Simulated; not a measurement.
# Ti2Sn2Tb2, r2SCAN +U: a self-consistent calculation at fixed positions

Program: an electronic-structure code (development build), plane waves with its own PAW datasets. The cell is a known structure type with other elements put in, then strained and with its atoms displaced. It was generated, and needn't be a real material.

## Input

Lengths are in Å, energies in eV and positions fractional. Keys for the starting density, mixing and convergence are left out.

```yaml
crystal:
  lattice:
    - [4.395318, 0.065766, 0.042845]
    - [0.065766, 4.277928, 0.044513]
    - [0.080992, 0.084145, 8.133304]
  atoms:
    - { symbol: Ti, position: [0.742118, 0.237791, 0.986938] }
    - { symbol: Ti, position: [0.29069, 0.717819, 0.97737] }
    - { symbol: Sn, position: [0.261617, 0.199143, 0.217589] }
    - { symbol: Sn, position: [0.73914, 0.756551, 0.756567] }
    - { symbol: Tb, position: [0.159634, 0.2038, 0.650112] }
    - { symbol: Tb, position: [0.748363, 0.791089, 0.343328] }
kpoints:
  mp_grid: { grid: [4, 4, 3], shift: [0.5, 0.5, 0.5] }
magnetization:
  spin_polarized: false
scf:
  occupations: { method: methfessel_paxton, width: 0.0433 }
hamiltonian:
  pseudopotentials: { kind: paw }
  xc: r2scan
  hubbard:
    projectors: all-electron-ortho-atomic
    sites: [{ species: Tb, l: f, u_eff: 4.66 }]
basis:
  ecutwfc: 500
```

## Result

- Free energy: -36989.3165 eV per cell, -6164.8861 eV per atom (its zero depends on the PAW datasets)
- Energy extrapolated to zero smearing: -36989.3163 eV per cell
- Valence electrons: 90
- k-points at the start of the run: 24
- Spin: not polarised

Electrons near each atom are the smooth valence density's integral over a sphere (radii in Å: Ti 1.40, Sn 1.40, Tb 1.40). The spheres may overlap, only waves up to 11 Å⁻¹ are summed, and the values aren't ionic charges.

| Atom | Electrons |
|---|---|
| Ti 1 | 10.74 |
| Ti 2 | 10.74 |
| Sn 3 | 12.50 |
| Sn 4 | 12.60 |
| Tb 5 | 16.69 |
| Tb 6 | 16.63 |

Eigenvalues of the Hubbard occupation matrices (for one spin):

- Tb 5 4f: 0.01 0.01 0.02 1.00 1.00 1.00 1.00
- Tb 6 4f: 0.01 0.01 0.02 1.00 1.00 1.00 1.00

Long-wave Fourier components of the smooth valence density, as its integral over the cell times exp(-iG·r), in electrons:

| h k l | d, Å | Re | Im |
|---|---|---|---|
| 0 0 1 | 8.131 | 5.33 | 2.33 |
| 1 0 0 | 4.393 | 3.33 | 2.58 |
| 0 1 0 | 4.276 | 10.4 | 0.46 |
| 0 0 2 | 4.065 | -12.1 | 0.34 |
| 1 0 1 | 3.897 | -5.59 | 3.71 |
| 1 0 -1 | 3.834 | -8.46 | -7.76 |
| 0 1 1 | 3.817 | -2.74 | -3.88 |
| 0 1 -1 | 3.753 | -6.42 | 1.24 |
| 1 1 0 | 3.111 | -21.0 | -7.76 |
| 1 -1 0 | 3.019 | 24.3 | 7.31 |
| 1 0 2 | 3.013 | -25.7 | -8.07 |
| 0 1 2 | 2.977 | -30.5 | -3.88 |
| 1 0 -2 | 2.956 | 19.5 | 4.69 |
| 1 1 1 | 2.934 | 30.0 | 7.86 |

This state isn't known to be the ground state.
